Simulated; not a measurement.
# NdBi2O4Br, PBE: a self-consistent calculation at fixed positions

Program: an electronic-structure code (development build), plane waves with its own PAW datasets. The cell matches entry 1526511 of the Crystallography Open Database, at 1.045 times its volume per atom.

## Input

Lengths are in Å, energies in eV and positions fractional. Keys for the starting density, mixing and convergence are left out.

```yaml
crystal:
  lattice:
    - [3.98534, 0.0, 0.0]
    - [0.0, 3.98534, 0.0]
    - [0.0, 0.0, 9.354766]
  atoms:
    - { symbol: Nd, position: [0.0, 0.0, 0.0], spin: 3.0 }
    - { symbol: Bi, position: [0.5, 0.5, 0.7242] }
    - { symbol: Bi, position: [0.5, 0.5, 0.2758] }
    - { symbol: O, position: [0.5, 0.0, 0.839] }
    - { symbol: O, position: [0.0, 0.5, 0.839] }
    - { symbol: O, position: [0.5, 0.0, 0.161] }
    - { symbol: O, position: [0.0, 0.5, 0.161] }
    - { symbol: Br, position: [0.0, 0.0, 0.5] }
kpoints:
  mp_grid: { grid: [5, 5, 2], shift: [0.0, 0.0, 0.0] }
magnetization:
  spin_polarized: true
scf:
  occupations: { method: fermi_dirac }
hamiltonian:
  pseudopotentials: { kind: paw }
  xc: pbe
basis:
  ecutwfc: 420
```

## Result

- Free energy: -37182.3881 eV per cell, -4647.7985 eV per atom (its zero depends on the PAW datasets)
- Energy extrapolated to zero smearing: -37182.3671 eV per cell
- Valence electrons: 75
- k-points at the start of the run: 26 (the crystal's symmetry wasn't imposed)
- Spin: collinear
- Total spin moment of the cell: about 3.0 μB

Electrons near each atom are the smooth valence density's integral over a sphere (radii in Å: Nd 1.40, Bi 1.40, O 0.95, Br 1.40). The spheres may overlap, only waves up to 11 Å⁻¹ are summed, and the values aren't ionic charges. The spin moments are the program's own, from other spheres that don't overlap.

| Atom | Electrons | Spin moment, μB |
|---|---|---|
| Nd 1 | 11.46 | 2.90 |
| Bi 2 | 12.67 | 0.00 |
| Bi 3 | 12.67 | 0.00 |
| O 4 | 5.66 | -0.02 |
| O 5 | 5.66 | -0.02 |
| O 6 | 5.66 | -0.02 |
| O 7 | 5.66 | -0.02 |
| Br 8 | 6.05 | 0.00 |

Long-wave Fourier components of the smooth valence density, as its integral over the cell times exp(-iG·r), in electrons:

| h k l | d, Å | Re | Im |
|---|---|---|---|
| 0 0 1 | 9.355 | 14.2 | 0.00 |
| 0 0 2 | 4.677 | -15.6 | 0.00 |
| 0 1 0 | 3.985 | -6.74 | 0.00 |
| 1 0 0 | 3.985 | -6.74 | 0.00 |
| 0 1 1 | 3.667 | 7.39 | 0.00 |
| 0 1 -1 | 3.667 | 7.39 | 0.00 |
| 1 0 1 | 3.667 | 7.39 | 0.00 |
| 1 0 -1 | 3.667 | 7.39 | 0.00 |
| 0 0 3 | 3.118 | -7.01 | 0.00 |
| 0 1 2 | 3.034 | 24.6 | 0.00 |
| 0 1 -2 | 3.034 | 24.6 | 0.00 |
| 1 0 2 | 3.034 | 24.6 | 0.00 |
| 1 0 -2 | 3.034 | 24.6 | 0.00 |
| 1 1 0 | 2.818 | 5.84 | 0.00 |

This state isn't known to be the ground state. An open f shell has many self-consistent states, and a run often ends in a higher one.
